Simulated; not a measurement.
# NbTe3, LDA: a self-consistent calculation at fixed positions

Program: an electronic-structure code (development build), plane waves with its own PAW datasets. The cell is a known structure type with other elements put in, then strained and with its atoms displaced. It was generated, and needn't be a real material.

## Input

Lengths are in Å, energies in eV and positions fractional. Keys for the starting density, mixing and convergence are left out.

```yaml
crystal:
  lattice:
    - [5.091898, 0.002758, 0.003076]
    - [0.002758, 5.088959, -0.002509]
    - [0.003076, -0.002509, 5.084539]
  atoms:
    - { symbol: Nb, position: [0.995894, 0.005817, 0.992954] }
    - { symbol: Te, position: [0.495263, 0.988864, 0.996673] }
    - { symbol: Te, position: [0.982779, 0.511007, 0.004048] }
    - { symbol: Te, position: [0.006172, 0.006683, 0.500511] }
kpoints:
  mp_grid: { grid: [4, 4, 4], shift: [0.0, 0.5, 0.0] }
magnetization:
  spin_polarized: false
scf:
  occupations: { method: fermi_dirac }
  lower_state_search: "off"
hamiltonian:
  pseudopotentials: { kind: paw }
  xc: lda
basis:
  ecutwfc: 420
```

## Result

- Free energy: -24922.8895 eV per cell, -6230.7224 eV per atom (its zero depends on the PAW datasets)
- Energy extrapolated to zero smearing: -24922.8373 eV per cell
- Valence electrons: 61
- k-points at the start of the run: 32
- Spin: not polarised

Electrons near each atom are the smooth valence density's integral over a sphere (radii in Å: Nb 1.40, Te 1.40). The spheres may overlap, only waves up to 11 Å⁻¹ are summed, and the values aren't ionic charges.

| Atom | Electrons |
|---|---|
| Nb 1 | 11.92 |
| Te 2 | 14.28 |
| Te 3 | 14.28 |
| Te 4 | 14.29 |

Long-wave Fourier components of the smooth valence density, as its integral over the cell times exp(-iG·r), in electrons:

| h k l | d, Å | Re | Im |
|---|---|---|---|
| 1 0 0 | 5.092 | 23.0 | 0.77 |
| 0 1 0 | 5.089 | 23.1 | 0.87 |
| 0 0 1 | 5.085 | 23.0 | 0.44 |
| 1 1 0 | 3.601 | -2.64 | -2.43 |
| 1 0 1 | 3.600 | -2.70 | 1.37 |
| 0 1 -1 | 3.599 | -2.69 | 0.76 |
| 1 -1 0 | 3.598 | -2.51 | -0.93 |
| 1 0 -1 | 3.596 | -2.75 | 1.55 |
| 0 1 1 | 3.595 | -2.66 | 2.55 |
| 1 1 1 | 2.939 | -20.9 | -0.22 |
| 1 -1 1 | 2.939 | -20.9 | -0.51 |
| 1 1 -1 | 2.939 | -20.9 | -0.97 |
| 1 -1 -1 | 2.935 | -20.8 | -1.25 |
| 2 0 0 | 2.546 | 29.3 | 1.86 |

This state isn't known to be the ground state.
